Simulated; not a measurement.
# Cu3RuSb4S8, a composed functional +U: a self-consistent calculation at fixed positions

Program: an electronic-structure code (development build), plane waves with its own PAW datasets. The cell is a crystal's, with a point defect. It was generated, and needn't be a real material.

## Input

Lengths are in Å, energies in eV and positions fractional. Keys for the starting density, mixing and convergence are left out.

```yaml
crystal:
  lattice:
    - [6.349152, 0.034422, 0.064146]
    - [0.02168, 3.731784, 0.042239]
    - [0.154343, 0.161364, 14.690585]
  atoms:
    - { symbol: Cu, position: [0.759314, 0.756456, 0.176474] }
    - { symbol: Ru, position: [0.742469, 0.253193, 0.67597] }
    - { symbol: Cu, position: [0.246972, 0.741929, 0.325036] }
    - { symbol: Cu, position: [0.255586, 0.255015, 0.823445] }
    - { symbol: Sb, position: [0.220917, 0.240717, 0.063162] }
    - { symbol: Sb, position: [0.264995, 0.746073, 0.565456] }
    - { symbol: Sb, position: [0.742884, 0.24891, 0.438516] }
    - { symbol: Sb, position: [0.76289, 0.739356, 0.94156] }
    - { symbol: S, position: [0.608641, 0.244368, 0.09456] }
    - { symbol: S, position: [0.883316, 0.73795, 0.59999] }
    - { symbol: S, position: [0.124723, 0.254236, 0.399661] }
    - { symbol: S, position: [0.382874, 0.750002, 0.903881] }
    - { symbol: S, position: [0.128907, 0.733641, 0.175138] }
    - { symbol: S, position: [0.367111, 0.243046, 0.673189] }
    - { symbol: S, position: [0.627029, 0.74361, 0.329237] }
    - { symbol: S, position: [0.865301, 0.238503, 0.822704] }
kpoints:
  mp_grid: { grid: [3, 5, 2], shift: [0.0, 0.0, 0.5] }
magnetization:
  spin_polarized: false
scf:
  occupations: { method: fermi_dirac }
  lower_state_search: "off"
hamiltonian:
  pseudopotentials: { kind: paw }
  xc:
    exchange: { pbe: { weight: 1.0, kappa: 1.291, mu: 0.2313 } }
    correlation: { pbe: { weight: 1.0, beta: 0.078 } }
  hubbard:
    projectors: all-electron-ortho-atomic
    sites: [{ species: Cu, l: d, u_eff: 5.04 }]
basis:
  ecutwfc: 420
```

## Result

- Free energy: -59025.3361 eV per cell, -3689.0835 eV per atom (its zero depends on the PAW datasets)
- Energy extrapolated to zero smearing: -59025.2491 eV per cell
- Valence electrons: 181
- k-points at the start of the run: 15
- Spin: not polarised

Electrons near each atom are the smooth valence density's integral over a sphere (radii in Å: Cu 1.40, Ru 1.40, Sb 1.40, S 1.32). The spheres may overlap, only waves up to 11 Å⁻¹ are summed, and the values aren't ionic charges.

| Atom | Electrons |
|---|---|
| Cu 1 | 18.54 |
| Ru 2 | 15.20 |
| Cu 3 | 18.69 |
| Cu 4 | 18.58 |
| Sb 5 | 12.95 |
| Sb 6 | 13.02 |
| Sb 7 | 12.96 |
| Sb 8 | 12.92 |
| S 9 | 5.33 |
| S 10 | 5.50 |
| S 11 | 5.39 |
| S 12 | 5.36 |
| S 13 | 5.40 |
| S 14 | 5.46 |
| S 15 | 5.36 |
| S 16 | 5.40 |

Eigenvalues of the Hubbard occupation matrices (for one spin):

- Cu 1 3d: 0.98 0.98 0.99 0.99 0.99
- Cu 3 3d: 0.98 0.98 0.98 0.99 0.99
- Cu 4 3d: 0.98 0.98 0.98 0.99 0.99

Long-wave Fourier components of the smooth valence density, as its integral over the cell times exp(-iG·r), in electrons:

| h k l | d, Å | Re | Im |
|---|---|---|---|
| 0 0 1 | 14.685 | 1.31 | -2.70 |
| 0 0 2 | 7.343 | -8.18 | 1.99 |
| 1 0 0 | 6.348 | 1.21 | -3.84 |
| 1 0 1 | 5.871 | 2.60 | -1.02 |
| 1 0 -1 | 5.784 | -4.13 | 4.95 |
| 0 0 3 | 4.895 | -1.88 | -0.15 |
| 1 0 2 | 4.851 | 19.4 | 1.97 |
| 1 0 -2 | 4.754 | -18.8 | 4.44 |
| 1 0 3 | 3.915 | -6.33 | -5.14 |
| 1 0 -3 | 3.839 | -5.17 | -3.47 |
| 0 1 0 | 3.731 | -1.50 | 4.48 |
| 0 0 4 | 3.671 | -31.5 | -4.34 |
| 0 1 1 | 3.635 | 42.0 | -2.41 |
| 0 1 -1 | 3.597 | -40.0 | -1.46 |

This state isn't known to be the ground state.
